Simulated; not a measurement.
# GaTiFe2, PBE with spin-orbit coupling: a self-consistent calculation at fixed positions

Program: an electronic-structure code (development build), plane waves with its own PAW datasets. The cell is a known structure type with other elements put in, at an estimated volume, with no exact symmetry. It was generated, and needn't be a real material.

## Input

Lengths are in Å, energies in eV and positions fractional. Keys for the starting density, mixing and convergence are left out.

```yaml
crystal:
  lattice:
    - [0.002122, 2.945349, 2.960648]
    - [2.945079, 0.004467, 2.958304]
    - [2.952345, 2.95027, -0.002799]
  atoms:
    - { symbol: Ga, position: [0.067893, 0.01329, 0.985875] }
    - { symbol: Ti, position: [0.413539, 0.489194, 0.633028] }
    - { symbol: Fe, position: [0.222572, 0.256451, 0.292123], spin: 2.55, spin_axis: [0.73714, -0.67489, 0.03381] }
    - { symbol: Fe, position: [0.750811, 0.743267, 0.731738], spin: 2.55, spin_axis: [0.20806, 0.27428, 0.93887] }
kpoints:
  mp_grid: { grid: [5, 5, 5], shift: [0.0, 0.0, 0.0] }
magnetization:
  noncollinear: true
  spin_orbit: true
scf:
  occupations: { method: gaussian, width: 0.2401 }
hamiltonian:
  pseudopotentials: { kind: paw_fr }
  xc: pbe
basis:
  ecutwfc: 420
```

## Result

The moments were held by a constraint that the input above leaves out: spin_locking {"lock_directions": true}.

- Free energy: -15244.2204 eV per cell, -3811.0551 eV per atom (its zero depends on the PAW datasets)
- Energy extrapolated to zero smearing: -15244.1639 eV per cell
- Valence electrons: 57
- k-points at the start of the run: 125
- Spin: spinor wavefunctions
- Total spin moment of the cell: about (0.2, -0.2, 0.0) μB

Electrons near each atom are the smooth valence density's integral over a sphere (radii in Å: Ga 1.40, Ti 1.40, Fe 1.40). The spheres may overlap, only waves up to 11 Å⁻¹ are summed, and the values aren't ionic charges. The spin moments are the program's own, under a smooth weight round each atom that overlaps its neighbours', so an atom can show some of a neighbour's spin and they needn't add up to the total.

| Atom | Electrons | Spin moment (x, y, z), μB |
|---|---|---|
| Ga 1 | 12.65 | 0.00, 0.00, 0.00 |
| Ti 2 | 11.47 | -0.04, 0.03, 0.00 |
| Fe 3 | 16.01 | 0.26, -0.23, 0.01 |
| Fe 4 | 16.03 | 0.01, -0.01, 0.00 |

Long-wave Fourier components of the smooth valence density, as the integral over the cell of the density times exp(-iG·r), in electrons:

| h k l | d, Å | Re | Im |
|---|---|---|---|
| 0 0 1 | 3.414 | -0.34 | 7.25 |
| 1 1 1 | 3.409 | 4.52 | -2.15 |
| 1 0 0 | 3.406 | 4.15 | -8.04 |
| 0 1 0 | 3.402 | 0.62 | -1.36 |
| 1 1 0 | 2.961 | -8.90 | -2.17 |
| 0 1 1 | 2.948 | -7.87 | -3.38 |
| 1 0 1 | 2.946 | -7.17 | -5.30 |
| 1 0 -1 | 2.091 | 23.7 | 4.09 |
| 0 1 -1 | 2.088 | 27.4 | 4.06 |
| 2 1 1 | 2.088 | 26.8 | -2.15 |
| 1 2 1 | 2.087 | 28.4 | -4.06 |
| 1 1 2 | 2.087 | 25.7 | -7.81 |
| 1 -1 0 | 2.080 | 28.4 | 1.34 |
| 1 1 -1 | 1.785 | 8.09 | -7.03 |
